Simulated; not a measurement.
# P8Mo2, r2SCAN: a self-consistent calculation at fixed positions

Program: an electronic-structure code (development build), plane waves with its own PAW datasets. The cell is a known structure type with other elements put in, at an estimated volume. It was generated, and needn't be a real material.

## Input

Lengths are in Å, energies in eV and positions fractional. Keys for the starting density, mixing and convergence are left out.

```yaml
crystal:
  lattice:
    - [5.288143, 0.0, 0.0]
    - [2.644071, -5.52897, 0.0]
    - [2.105996, 0.0, -5.523731]
  atoms:
    - { symbol: P, position: [0.49914, 0.55312, 0.8114] }
    - { symbol: P, position: [0.94774, 0.55312, 0.6886] }
    - { symbol: P, position: [0.50086, 0.44688, 0.1886] }
    - { symbol: P, position: [0.05226, 0.44688, 0.3114] }
    - { symbol: Mo, position: [0.06271, 0.87458, 0.75] }
    - { symbol: Mo, position: [0.93729, 0.12542, 0.25] }
    - { symbol: P, position: [0.36728, 0.81884, 0.322] }
    - { symbol: P, position: [0.81388, 0.81884, 0.178] }
    - { symbol: P, position: [0.63272, 0.18116, 0.678] }
    - { symbol: P, position: [0.18612, 0.18116, 0.822] }
kpoints:
  mp_grid: { grid: [4, 3, 3], shift: [0.5, 0.0, 0.0] }
magnetization:
  spin_polarized: false
scf:
  occupations: { method: methfessel_paxton, width: 0.0704 }
  lower_state_search: "off"
hamiltonian:
  pseudopotentials: { kind: paw }
  xc: r2scan
basis:
  ecutwfc: 500
```

## Result

- Free energy: -16012.3510 eV per cell, -1601.2351 eV per atom (its zero depends on the PAW datasets)
- Energy extrapolated to zero smearing: -16012.3506 eV per cell
- Valence electrons: 68
- k-points at the start of the run: 18
- Spin: not polarised

Electrons near each atom are the smooth valence density's integral over a sphere (radii in Å: P 1.39, Mo 1.40). The spheres may overlap, only waves up to 11 Å⁻¹ are summed, and the values aren't ionic charges.

| Atom | Electrons |
|---|---|
| P 1 | 4.98 |
| P 2 | 4.98 |
| P 3 | 4.98 |
| P 4 | 4.98 |
| Mo 5 | 13.07 |
| Mo 6 | 13.07 |
| P 7 | 4.96 |
| P 8 | 4.96 |
| P 9 | 4.96 |
| P 10 | 4.96 |

Long-wave Fourier components of the smooth valence density, as its integral over the cell times exp(-iG·r), in electrons:

| h k l | d, Å | Re | Im |
|---|---|---|---|
| 0 1 0 | 5.529 | 8.80 | 0.00 |
| 1 0 0 | 4.511 | 17.5 | 0.00 |
| 1 1 0 | 4.511 | 17.5 | 0.00 |
| 1 0 1 | 4.233 | 5.53 | 0.00 |
| 1 1 1 | 4.233 | -5.53 | 0.00 |
| 0 1 1 | 3.908 | -8.28 | 0.00 |
| 0 1 -1 | 3.908 | 8.28 | 0.00 |
| 1 0 -1 | 3.043 | -6.52 | 0.00 |
| 1 1 -1 | 3.043 | 6.52 | 0.00 |
| 1 2 0 | 2.954 | 6.27 | 0.00 |
| 1 -1 0 | 2.954 | 6.27 | 0.00 |
| 1 -1 1 | 2.872 | 20.1 | 0.00 |
| 1 2 1 | 2.872 | -20.1 | 0.00 |
| 1 0 2 | 2.795 | -8.28 | 0.00 |

This state isn't known to be the ground state.
